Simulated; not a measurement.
# Sr3As3Na2, r2SCAN: a self-consistent calculation at fixed positions

Program: an electronic-structure code (development build), plane waves with its own PAW datasets. The cell is a crystal's, with a point defect. It was generated, and needn't be a real material.

## Input

Lengths are in Å, energies in eV and positions fractional. Keys for the starting density, mixing and convergence are left out.

```yaml
crystal:
  lattice:
    - [3.955504, 6.995523, 0.148693]
    - [-4.033711, 7.040676, 0.050076]
    - [0.057754, 0.067208, 4.715401]
  atoms:
    - { symbol: Sr, position: [0.585674, 0.423738, 0.486155] }
    - { symbol: Sr, position: [0.42354, 0.002382, 0.479442] }
    - { symbol: Sr, position: [0.007061, 0.588211, 0.510647] }
    - { symbol: As, position: [0.99803, 0.007046, 0.513372] }
    - { symbol: As, position: [0.346668, 0.328587, 0.976227] }
    - { symbol: As, position: [0.659857, 0.674806, 0.00228] }
    - { symbol: Na, position: [0.764771, 0.992057, 0.00543] }
    - { symbol: Na, position: [0.007858, 0.230729, 0.980618] }
kpoints:
  mp_grid: { grid: [3, 3, 4], shift: [0.0, 0.0, 0.5] }
magnetization:
  spin_polarized: false
scf:
  occupations: { method: fermi_dirac }
  lower_state_search: "off"
hamiltonian:
  pseudopotentials: { kind: paw }
  xc: r2scan
basis:
  ecutwfc: 500
```

## Result

- Free energy: -28243.7211 eV per cell, -3530.4651 eV per atom (its zero depends on the PAW datasets)
- Energy extrapolated to zero smearing: -28243.6218 eV per cell
- Valence electrons: 93
- k-points at the start of the run: 18
- Spin: not polarised

Electrons near each atom are the smooth valence density's integral over a sphere (radii in Å: Sr 1.40, As 1.40, Na 1.40). The spheres may overlap, only waves up to 11 Å⁻¹ are summed, and the values aren't ionic charges.

| Atom | Electrons |
|---|---|
| Sr 1 | 7.95 |
| Sr 2 | 7.96 |
| Sr 3 | 7.95 |
| As 4 | 13.93 |
| As 5 | 13.98 |
| As 6 | 13.98 |
| Na 7 | 8.30 |
| Na 8 | 8.28 |

Long-wave Fourier components of the smooth valence density, as its integral over the cell times exp(-iG·r), in electrons:

| h k l | d, Å | Re | Im |
|---|---|---|---|
| 1 1 0 | 7.016 | -4.42 | 0.44 |
| 0 1 0 | 6.977 | 4.18 | -7.86 |
| 1 0 0 | 6.906 | 1.37 | 8.35 |
| 0 0 1 | 4.713 | 7.76 | 2.46 |
| 1 2 0 | 4.057 | 20.2 | -6.72 |
| 2 1 0 | 4.016 | 22.4 | 4.16 |
| 1 -1 0 | 3.994 | 30.5 | 3.90 |
| 1 1 1 | 3.965 | -19.3 | 0.51 |
| 1 0 1 | 3.959 | -10.7 | 9.52 |
| 0 1 -1 | 3.919 | -12.3 | -5.75 |
| 0 1 1 | 3.892 | -7.90 | -6.84 |
| 1 1 -1 | 3.861 | -16.7 | 0.15 |
| 1 0 -1 | 3.830 | -14.1 | 4.52 |
| 2 2 0 | 3.508 | -4.17 | -1.71 |

This state isn't known to be the ground state.
